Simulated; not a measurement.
# Re, r2SCAN: a self-consistent calculation at fixed positions

Program: an electronic-structure code (development build), plane waves with its own PAW datasets. The system is an isolated atom, molecule or cluster in a periodic box.

## Input

Lengths are in Å, energies in eV and positions fractional. Keys for the starting density, mixing and convergence are left out.

```yaml
crystal:
  lattice:
    - [11.679142, 0.0, 0.0]
    - [0.0, 10.145433, 0.0]
    - [0.0, 0.0, 11.818818]
  atoms:
    - { symbol: Re, position: [0.805118, 0.38085, 0.221864] }
kpoints:
  mp_grid: { grid: [1, 1, 1], shift: [0.0, 0.0, 0.0] }
magnetization:
  spin_polarized: false
scf:
  occupations: { method: fermi_dirac }
  lower_state_search: "off"
hamiltonian:
  pseudopotentials: { kind: paw }
  xc: r2scan
basis:
  ecutwfc: 500
```

## Result

- Free energy: -10868.9146 eV per cell, -10868.9146 eV per atom (its zero depends on the PAW datasets)
- Energy extrapolated to zero smearing: -10868.5672 eV per cell
- Valence electrons: 15
- k-points at the start of the run: 1
- Spin: not polarised

Electrons near each atom are the smooth valence density's integral over a sphere (radii in Å: Re 1.40). The spheres may overlap, only waves up to 11 Å⁻¹ are summed, and the values aren't ionic charges.

| Atom | Electrons |
|---|---|
| Re 1 | 12.87 |

Long-wave Fourier components of the smooth valence density, as its integral over the cell times exp(-iG·r), in electrons:

| h k l | d, Å | Re | Im |
|---|---|---|---|
| 0 0 1 | 11.819 | 2.51 | -14.1 |
| 1 0 0 | 11.679 | 4.84 | 13.4 |
| 0 1 0 | 10.145 | -10.3 | -9.57 |
| 1 0 1 | 8.307 | 13.4 | -2.30 |
| 1 0 -1 | 8.307 | -11.8 | 6.81 |
| 0 1 1 | 7.698 | -10.7 | 8.08 |
| 0 1 -1 | 7.698 | 7.26 | -11.3 |
| 1 1 0 | 7.659 | 5.25 | -12.3 |
| 1 -1 0 | 7.659 | -11.9 | -6.14 |
| 1 1 1 | 6.428 | -10.7 | -7.02 |
| 1 1 -1 | 6.428 | 12.5 | 2.87 |
| 1 -1 1 | 6.428 | -7.79 | 10.2 |
| 1 -1 -1 | 6.428 | 3.78 | -12.3 |
| 0 0 2 | 5.909 | -11.7 | -4.32 |

A later search on this cell and these settings reached a state 414 meV per atom lower, so the state above isn't the ground state.
